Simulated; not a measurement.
# TmRu2Ge2, PBE: a self-consistent calculation at fixed positions

Program: an electronic-structure code (development build), plane waves with its own PAW datasets. The cell is strained, with displaced atoms. It was generated, and needn't be a real material.

## Input

Lengths are in Å, energies in eV and positions fractional. Keys for the starting density, mixing and convergence are left out.

```yaml
crystal:
  lattice:
    - [0.046923, 4.108639, 0.040767]
    - [4.002764, 0.046923, 0.008199]
    - [2.015286, 2.030257, -4.735905]
  atoms:
    - { symbol: Tm, position: [0.990086, 0.002372, 0.00126], spin: 2.0 }
    - { symbol: Ru, position: [0.753203, 0.256289, 0.509179], spin: -2.0 }
    - { symbol: Ru, position: [0.246871, 0.743637, 0.499354], spin: 2.0 }
    - { symbol: Ge, position: [0.370374, 0.397611, 0.263306] }
    - { symbol: Ge, position: [0.626634, 0.635452, 0.742848] }
kpoints:
  mp_grid: { grid: [5, 5, 4], shift: [0.5, 0.0, 0.0] }
magnetization:
  spin_polarized: true
scf:
  occupations: { method: fermi_dirac }
hamiltonian:
  pseudopotentials: { kind: paw }
  xc: pbe
basis:
  ecutwfc: 420
```

## Result

- Free energy: -33260.5372 eV per cell, -6652.1074 eV per atom (its zero depends on the PAW datasets)
- Energy extrapolated to zero smearing: -33260.4019 eV per cell
- Valence electrons: 83
- k-points at the start of the run: 51
- Spin: collinear
- Total spin moment of the cell: about 1.4 μB

Electrons near each atom are the smooth valence density's integral over a sphere (radii in Å: Tm 1.40, Ru 1.40, Ge 1.40). The spheres may overlap, only waves up to 11 Å⁻¹ are summed, and the values aren't ionic charges. The spin moments are the program's own, from other spheres that don't overlap.

| Atom | Electrons | Spin moment, μB |
|---|---|---|
| Tm 1 | 20.92 | 1.45 |
| Ru 2 | 15.67 | 0.01 |
| Ru 3 | 15.72 | 0.01 |
| Ge 4 | 13.97 | 0.00 |
| Ge 5 | 13.94 | 0.00 |

Long-wave Fourier components of the smooth valence density, as its integral over the cell times exp(-iG·r), in electrons:

| h k l | d, Å | Re | Im |
|---|---|---|---|
| 0 0 1 | 4.760 | -8.28 | 0.58 |
| 1 0 0 | 3.799 | 3.03 | 0.96 |
| 1 0 1 | 3.744 | 1.79 | 1.14 |
| 0 1 0 | 3.694 | 0.88 | 1.38 |
| 0 1 1 | 3.684 | 5.65 | 1.23 |
| 1 1 1 | 2.900 | 15.5 | -1.05 |
| 1 -1 0 | 2.834 | 15.4 | 3.32 |
| 1 0 -1 | 2.535 | 27.6 | 1.38 |
| 1 1 0 | 2.495 | 30.2 | 0.64 |
| 0 1 -1 | 2.491 | 26.5 | -1.15 |
| 1 0 2 | 2.487 | 28.6 | 0.18 |
| 0 1 2 | 2.482 | 26.1 | -2.34 |
| 1 1 2 | 2.458 | 26.8 | -0.05 |
| 1 -1 -1 | 2.447 | 27.1 | 1.28 |

This state isn't known to be the ground state. An open f shell has many self-consistent states, and a run often ends in a higher one.
